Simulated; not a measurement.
# Ni4Cl8, PBE: a self-consistent calculation at fixed positions

Program: an electronic-structure code (development build), plane waves with its own PAW datasets. The cell is a slab in vacuum. It was generated, and needn't be a real material.

## Input

Lengths are in Å, energies in eV and positions fractional. Keys for the starting density, mixing and convergence are left out.

```yaml
crystal:
  lattice:
    - [3.62396, 0.0, 0.0]
    - [-1.819907, -3.07942, 0.0]
    - [0.0, 0.0, 37.19478222]
  atoms:
    - { symbol: Ni, position: [0.131997, 0.810772, 0.26912896], spin: 2.0 }
    - { symbol: Ni, position: [0.595065, 0.497237, 0.42290472], spin: 2.0 }
    - { symbol: Ni, position: [0.963307, 0.164119, 0.57914992], spin: 2.0 }
    - { symbol: Ni, position: [0.328123, 0.762454, 0.73301234], spin: -2.0 }
    - { symbol: Cl, position: [0.796229, 0.138665, 0.22852668], spin: 0.0 }
    - { symbol: Cl, position: [0.268283, 0.809226, 0.38233694], spin: 0.0 }
    - { symbol: Cl, position: [0.671909, 0.511428, 0.53641055], spin: 0.0 }
    - { symbol: Cl, position: [0.02677, 0.118123, 0.69190776], spin: 0.0 }
    - { symbol: Cl, position: [0.567417, 0.531365, 0.30532327], spin: 0.0 }
    - { symbol: Cl, position: [0.914846, 0.15605, 0.45900227], spin: 0.0 }
    - { symbol: Cl, position: [0.258547, 0.769333, 0.61464757], spin: 0.0 }
    - { symbol: Cl, position: [0.713086, 0.457098, 0.77147332], spin: 0.0 }
kpoints:
  mp_grid: { grid: [6, 6, 1], shift: [0.5, 0.0, 0.0] }
magnetization:
  spin_polarized: true
scf:
  occupations: { method: fermi_dirac }
hamiltonian:
  pseudopotentials: { kind: paw }
  xc: pbe
efield:
  axis: 3
  dipole_correction: true
  amplitude: 0.119
basis:
  ecutwfc: 420
```

## Result

- Free energy: -32001.1085 eV per cell, -2666.7590 eV per atom (its zero depends on the PAW datasets)
- Energy extrapolated to zero smearing: -32001.1006 eV per cell
- Valence electrons: 128
- k-points at the start of the run: 18
- Spin: collinear
- Total spin moment of the cell: about 4.0 μB

Electrons near each atom are the smooth valence density's integral over a sphere (radii in Å: Ni 1.38, Cl 1.28). The spheres may overlap, only waves up to 11 Å⁻¹ are summed, and the values aren't ionic charges. The spin moments are the program's own, from other spheres that don't overlap.

| Atom | Electrons | Spin moment, μB |
|---|---|---|
| Ni 1 | 17.13 | 1.48 |
| Ni 2 | 17.06 | 1.51 |
| Ni 3 | 17.07 | 1.49 |
| Ni 4 | 17.01 | -1.51 |
| Cl 5 | 6.14 | 0.22 |
| Cl 6 | 6.15 | 0.21 |
| Cl 7 | 6.13 | 0.22 |
| Cl 8 | 6.14 | -0.20 |
| Cl 9 | 6.21 | 0.18 |
| Cl 10 | 6.19 | 0.20 |
| Cl 11 | 6.20 | 0.17 |
| Cl 12 | 6.16 | -0.19 |

Long-wave Fourier components of the smooth valence density, as its integral over the cell times exp(-iG·r), in electrons:

| h k l | d, Å | Re | Im |
|---|---|---|---|
| 0 0 1 | 37.195 | -62.6 | -0.12 |
| 0 0 2 | 18.597 | -24.9 | 0.40 |
| 0 0 3 | 12.398 | 12.5 | -0.07 |
| 0 0 4 | 9.299 | 25.5 | -0.47 |
| 0 0 5 | 7.439 | 10.1 | -0.53 |
| 0 0 6 | 6.199 | -62.4 | 2.43 |
| 0 0 7 | 5.314 | 48.5 | -2.12 |
| 0 0 8 | 4.649 | -2.32 | -0.35 |
| 0 0 9 | 4.133 | -11.0 | 1.04 |
| 0 0 10 | 3.720 | -2.56 | 0.65 |
| 0 0 11 | 3.381 | 3.72 | 0.04 |
| 1 -1 0 | 3.127 | -3.68 | -1.77 |
| 1 0 0 | 3.120 | 6.12 | -5.52 |
| 1 -1 1 | 3.116 | -33.2 | -11.8 |

A later search on this cell and these settings reached a state 1.1 meV per atom lower, so the state above isn't the ground state.
